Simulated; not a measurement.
# Rh3B2Er, PBE: a self-consistent calculation at fixed positions

Program: an electronic-structure code (development build), plane waves with its own PAW datasets. The cell matches entry 1510671 of the Crystallography Open Database, at 0.970 times its volume per atom.

## Input

Lengths are in Å, energies in eV and positions fractional. Keys for the starting density, mixing and convergence are left out.

```yaml
crystal:
  lattice:
    - [2.65054488, 4.59328476, 0.0]
    - [2.65054488, -4.59328476, 0.0]
    - [0.04810085, 0.0, -3.06907176]
  atoms:
    - { symbol: Rh, position: [0.5, 0.0, 0.5], spin: -0.11 }
    - { symbol: Rh, position: [0.0, 0.5, 0.5], spin: -0.11 }
    - { symbol: B, position: [0.336, 0.664, 0.0] }
    - { symbol: B, position: [0.664, 0.336, 0.0] }
    - { symbol: Er, position: [0.0, 0.0, 0.0], spin: 0.0 }
    - { symbol: Rh, position: [0.5, 0.5, 0.5], spin: 0.11 }
kpoints:
  mp_grid: { grid: [4, 4, 6], shift: [0.0, 0.0, 0.0] }
magnetization:
  spin_polarized: true
scf:
  occupations: { method: fermi_dirac }
hamiltonian:
  pseudopotentials: { kind: paw }
  xc: pbe
basis:
  ecutwfc: 420
```

## Result

- Free energy: -31611.6345 eV per cell, -5268.6058 eV per atom (its zero depends on the PAW datasets)
- Valence electrons: 79
- Spin: collinear
- Total spin moment of the cell: about -2.7 μB

Electrons near each atom are the smooth valence density's integral over a sphere (radii in Å: Rh 1.40, B 1.15, Er 1.40). The spheres may overlap, only waves up to 11 Å⁻¹ are summed, and the values aren't ionic charges. The spin moments are the program's own, from other spheres that don't overlap.

| Atom | Electrons | Spin moment, μB |
|---|---|---|
| Rh 1 | 16.79 | -0.01 |
| Rh 2 | 16.79 | -0.01 |
| B 3 | 3.16 | 0.01 |
| B 4 | 3.16 | 0.01 |
| Er 5 | 20.05 | -2.64 |
| Rh 6 | 16.84 | -0.01 |

Long-wave Fourier components of the smooth valence density, as its integral over the cell times exp(-iG·r), in electrons:

| h k l | d, Å | Re | Im |
|---|---|---|---|
| 1 -1 0 | 4.593 | 2.10 | 0.00 |
| 0 1 0 | 4.591 | 1.92 | 0.00 |
| 1 0 0 | 4.591 | 1.92 | 0.00 |
| 0 0 1 | 3.069 | -15.2 | 0.00 |
| 1 -2 0 | 2.651 | 5.70 | 0.00 |
| 2 -1 0 | 2.651 | 5.70 | 0.00 |
| 1 1 0 | 2.650 | 5.71 | 0.00 |
| 0 1 1 | 2.568 | 21.1 | 0.00 |
| 1 0 1 | 2.568 | 21.1 | 0.00 |
| 1 -1 1 | 2.552 | 21.1 | 0.00 |
| 1 -1 -1 | 2.552 | 21.1 | 0.00 |
| 0 1 -1 | 2.536 | 20.9 | 0.00 |
| 1 0 -1 | 2.536 | 20.9 | 0.00 |
| 2 -2 0 | 2.297 | 35.0 | 0.00 |

This state isn't known to be the ground state. An open f shell has many self-consistent states, and a run often ends in a higher one.
